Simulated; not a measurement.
# Sr4Sn2S7, r2SCAN: a self-consistent calculation at fixed positions

Program: an electronic-structure code (development build), plane waves with its own PAW datasets. The cell is a crystal's, with a point defect. It was generated, and needn't be a real material.

## Input

Lengths are in Å, energies in eV and positions fractional. Keys for the starting density, mixing and convergence are left out.

```yaml
crystal:
  lattice:
    - [-9.946011, 0.068216, 0.026587]
    - [0.025599, -5.06737, 3.461691]
    - [-0.044901, 5.095862, 3.502251]
  atoms:
    - { symbol: Sr, position: [0.000901, 0.197485, 0.19996] }
    - { symbol: Sr, position: [0.497515, 0.214456, 0.211043] }
    - { symbol: Sr, position: [0.743957, 0.476263, 0.857401] }
    - { symbol: Sr, position: [0.252333, 0.866071, 0.47777] }
    - { symbol: Sn, position: [0.747601, 0.899275, 0.463867] }
    - { symbol: Sn, position: [0.249483, 0.452887, 0.909021] }
    - { symbol: S, position: [0.939257, 0.098062, 0.646521] }
    - { symbol: S, position: [0.055213, 0.640193, 0.098968] }
    - { symbol: S, position: [0.44972, 0.637267, 0.099382] }
    - { symbol: S, position: [0.750408, 0.506564, 0.379081] }
    - { symbol: S, position: [0.247558, 0.380469, 0.503022] }
    - { symbol: S, position: [0.741031, 0.942172, 0.084747] }
    - { symbol: S, position: [0.252216, 0.085282, 0.951721] }
kpoints:
  mp_grid: { grid: [2, 3, 3], shift: [0.5, 0.0, 0.0] }
magnetization:
  spin_polarized: false
scf:
  occupations: { method: gaussian, width: 0.0554 }
  lower_state_search: "off"
hamiltonian:
  pseudopotentials: { kind: paw }
  xc: r2scan
total_charge: 1
basis:
  ecutwfc: 500
```

## Result

- Free energy: -32664.7197 eV per cell, -2512.6707 eV per atom (its zero depends on the PAW datasets)
- Energy extrapolated to zero smearing: -32664.7103 eV per cell
- Valence electrons: 109
- k-points at the start of the run: 9
- Spin: not polarised

Electrons near each atom are the smooth valence density's integral over a sphere (radii in Å: Sr 1.40, Sn 1.40, S 1.32). The spheres may overlap, only waves up to 11 Å⁻¹ are summed, and the values aren't ionic charges.

| Atom | Electrons |
|---|---|
| Sr 1 | 8.00 |
| Sr 2 | 8.01 |
| Sr 3 | 8.01 |
| Sr 4 | 8.02 |
| Sn 5 | 12.41 |
| Sn 6 | 12.47 |
| S 7 | 5.37 |
| S 8 | 5.38 |
| S 9 | 5.37 |
| S 10 | 5.44 |
| S 11 | 5.39 |
| S 12 | 5.41 |
| S 13 | 5.48 |

Long-wave Fourier components of the smooth valence density, as its integral over the cell times exp(-iG·r), in electrons:

| h k l | d, Å | Re | Im |
|---|---|---|---|
| 1 0 0 | 9.945 | 4.36 | -1.80 |
| 0 0 1 | 5.766 | 5.40 | -12.3 |
| 0 1 0 | 5.723 | -2.03 | -5.74 |
| 0 1 -1 | 5.081 | -18.0 | -0.23 |
| 1 0 1 | 5.015 | 3.20 | -7.68 |
| 2 0 0 | 4.973 | -29.7 | 1.87 |
| 1 -1 0 | 4.968 | 11.5 | 12.7 |
| 1 0 -1 | 4.962 | -8.02 | -14.8 |
| 1 1 0 | 4.953 | -3.59 | 7.56 |
| 1 -1 1 | 4.550 | -2.35 | 2.39 |
| 1 1 -1 | 4.500 | -4.71 | 0.40 |
| 2 0 1 | 3.789 | 7.49 | -18.1 |
| 2 -1 0 | 3.760 | 2.50 | 13.8 |
| 2 1 0 | 3.747 | 6.51 | -9.26 |

This state isn't known to be the ground state.
